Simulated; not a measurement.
# K4Pb2Cd2, a composed functional: a self-consistent calculation at fixed positions

Program: an electronic-structure code (development build), plane waves with its own PAW datasets. The cell is disordered. It was generated, and needn't be a real material.

## Input

Lengths are in Å, energies in eV and positions fractional. Keys for the starting density, mixing and convergence are left out.

```yaml
crystal:
  lattice:
    - [7.696678, -0.686474, -1.743042]
    - [0.635017, 6.775746, -0.269281]
    - [0.34997, -0.106909, 6.454395]
  atoms:
    - { symbol: K, position: [0.916719, 0.903766, 0.68708] }
    - { symbol: K, position: [0.278392, 0.783508, 0.168492] }
    - { symbol: K, position: [0.400312, 0.151169, 0.783486] }
    - { symbol: K, position: [0.848265, 0.511143, 0.099165] }
    - { symbol: Pb, position: [0.487742, 0.650578, 0.739528] }
    - { symbol: Pb, position: [0.765492, 0.377731, 0.575286] }
    - { symbol: Cd, position: [0.758241, 0.012877, 0.159261] }
    - { symbol: Cd, position: [0.415996, 0.282061, 0.293705] }
kpoints:
  mp_grid: { grid: [3, 3, 3], shift: [0.0, 0.5, 0.0] }
magnetization:
  spin_polarized: false
scf:
  occupations: { method: fermi_dirac, width: 0.1027 }
  lower_state_search: "off"
hamiltonian:
  pseudopotentials: { kind: paw }
  xc:
    exchange: { pbe: { weight: 1.0, kappa: 0.862, mu: 0.1668 } }
    correlation: pbesol
basis:
  ecutwfc: 420
```

## Result

- Free energy: -46220.7159 eV per cell, -5777.5895 eV per atom (its zero depends on the PAW datasets)
- Energy extrapolated to zero smearing: -46220.6200 eV per cell
- Valence electrons: 104
- k-points at the start of the run: 14
- Spin: not polarised

Electrons near each atom are the smooth valence density's integral over a sphere (radii in Å: K 1.40, Pb 1.40, Cd 1.40). The spheres may overlap, only waves up to 11 Å⁻¹ are summed, and the values aren't ionic charges.

| Atom | Electrons |
|---|---|
| K 1 | 7.83 |
| K 2 | 7.82 |
| K 3 | 7.85 |
| K 4 | 7.85 |
| Pb 5 | 12.00 |
| Pb 6 | 12.03 |
| Cd 7 | 18.64 |
| Cd 8 | 18.66 |

Long-wave Fourier components of the smooth valence density, as its integral over the cell times exp(-iG·r), in electrons:

| h k l | d, Å | Re | Im |
|---|---|---|---|
| 1 0 0 | 7.812 | -23.0 | 18.9 |
| 0 1 0 | 6.802 | 3.32 | -11.9 |
| 0 0 1 | 6.368 | 1.89 | -11.9 |
| 1 0 -1 | 5.391 | 3.47 | -0.79 |
| 1 1 0 | 5.142 | 9.07 | 16.7 |
| 1 -1 0 | 5.118 | 4.73 | -6.98 |
| 0 1 -1 | 4.768 | 25.6 | 19.7 |
| 1 0 1 | 4.579 | 3.37 | 3.11 |
| 0 1 1 | 4.538 | -3.30 | 1.62 |
| 1 1 -1 | 4.321 | -33.4 | -1.37 |
| 1 -1 -1 | 4.135 | -4.63 | 6.44 |
| 2 0 0 | 3.906 | -10.6 | 37.5 |
| 1 -1 1 | 3.857 | -4.87 | 15.6 |
| 1 1 1 | 3.742 | 19.8 | 10.3 |

This state isn't known to be the ground state.
